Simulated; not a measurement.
# Ca2Pd6O8, PBE: a self-consistent calculation at fixed positions

Program: an electronic-structure code (development build), plane waves with its own PAW datasets. The cell is a slab in vacuum. It was generated, and needn't be a real material.

## Input

Lengths are in Å, energies in eV and positions fractional. Keys for the starting density, mixing and convergence are left out.

```yaml
crystal:
  lattice:
    - [5.900628, 0.0, 0.0]
    - [0.046322, -5.946062, 0.0]
    - [0.0, 0.0, 19.5603848]
  atoms:
    - { symbol: Ca, position: [0.959945, 0.996663, 0.55077412] }
    - { symbol: Ca, position: [0.493675, 0.48433, 0.39128881] }
    - { symbol: Pd, position: [0.967821, 0.278215, 0.38254921] }
    - { symbol: Pd, position: [0.731458, 0.507953, 0.52178968] }
    - { symbol: Pd, position: [0.030892, 0.756752, 0.39072244] }
    - { symbol: Pd, position: [0.228427, 0.499173, 0.53457807] }
    - { symbol: Pd, position: [0.487639, 0.022537, 0.45323944] }
    - { symbol: Pd, position: [0.467351, 0.009881, 0.60232731] }
    - { symbol: O, position: [0.227763, 0.270544, 0.61642978] }
    - { symbol: O, position: [0.735716, 0.270592, 0.46830619] }
    - { symbol: O, position: [0.74161, 0.744115, 0.61745079] }
    - { symbol: O, position: [0.244888, 0.754627, 0.46547865] }
    - { symbol: O, position: [0.710344, 0.756769, 0.46006336] }
    - { symbol: O, position: [0.273813, 0.769126, 0.59945938] }
    - { symbol: O, position: [0.251394, 0.210065, 0.451787] }
    - { symbol: O, position: [0.779484, 0.236974, 0.60603663] }
kpoints:
  mp_grid: { grid: [3, 3, 1], shift: [0.0, 0.0, 0.0] }
magnetization:
  spin_polarized: false
scf:
  occupations: { method: fermi_dirac }
hamiltonian:
  pseudopotentials: { kind: paw }
  xc: pbe
basis:
  ecutwfc: 420
```

## Result

- Free energy: -49996.1026 eV per cell, -3124.7564 eV per atom (its zero depends on the PAW datasets)
- Energy extrapolated to zero smearing: -49995.8730 eV per cell
- Valence electrons: 176
- k-points at the start of the run: 5
- Spin: not polarised

Electrons near each atom are the smooth valence density's integral over a sphere (radii in Å: Ca 1.40, Pd 1.40, O 0.95). The spheres may overlap, only waves up to 11 Å⁻¹ are summed, and the values aren't ionic charges.

| Atom | Electrons |
|---|---|
| Ca 1 | 8.66 |
| Ca 2 | 8.47 |
| Pd 3 | 17.11 |
| Pd 4 | 17.81 |
| Pd 5 | 17.22 |
| Pd 6 | 17.23 |
| Pd 7 | 17.77 |
| Pd 8 | 17.33 |
| O 9 | 5.40 |
| O 10 | 5.74 |
| O 11 | 5.36 |
| O 12 | 5.62 |
| O 13 | 5.64 |
| O 14 | 5.57 |
| O 15 | 5.68 |
| O 16 | 5.44 |

Long-wave Fourier components of the smooth valence density, as its integral over the cell times exp(-iG·r), in electrons:

| h k l | d, Å | Re | Im |
|---|---|---|---|
| 0 0 1 | 19.560 | -152 | -4.86 |
| 0 0 2 | 9.780 | 90.4 | 6.55 |
| 0 0 3 | 6.520 | -21.9 | -4.52 |
| 0 1 0 | 5.946 | -1.06 | -2.71 |
| 1 0 0 | 5.900 | -0.75 | -2.62 |
| 0 1 1 | 5.689 | 1.20 | 9.48 |
| 0 1 -1 | 5.689 | 3.52 | -6.31 |
| 1 0 1 | 5.649 | 4.83 | -14.3 |
| 1 0 -1 | 5.649 | 2.05 | 18.3 |
| 0 1 2 | 5.081 | -4.54 | -8.32 |
| 0 1 -2 | 5.081 | -7.39 | 10.2 |
| 1 0 2 | 5.052 | -11.6 | 21.5 |
| 1 0 -2 | 5.052 | -7.16 | -21.6 |
| 0 0 4 | 4.890 | -25.6 | 0.94 |

This state isn't known to be the ground state.
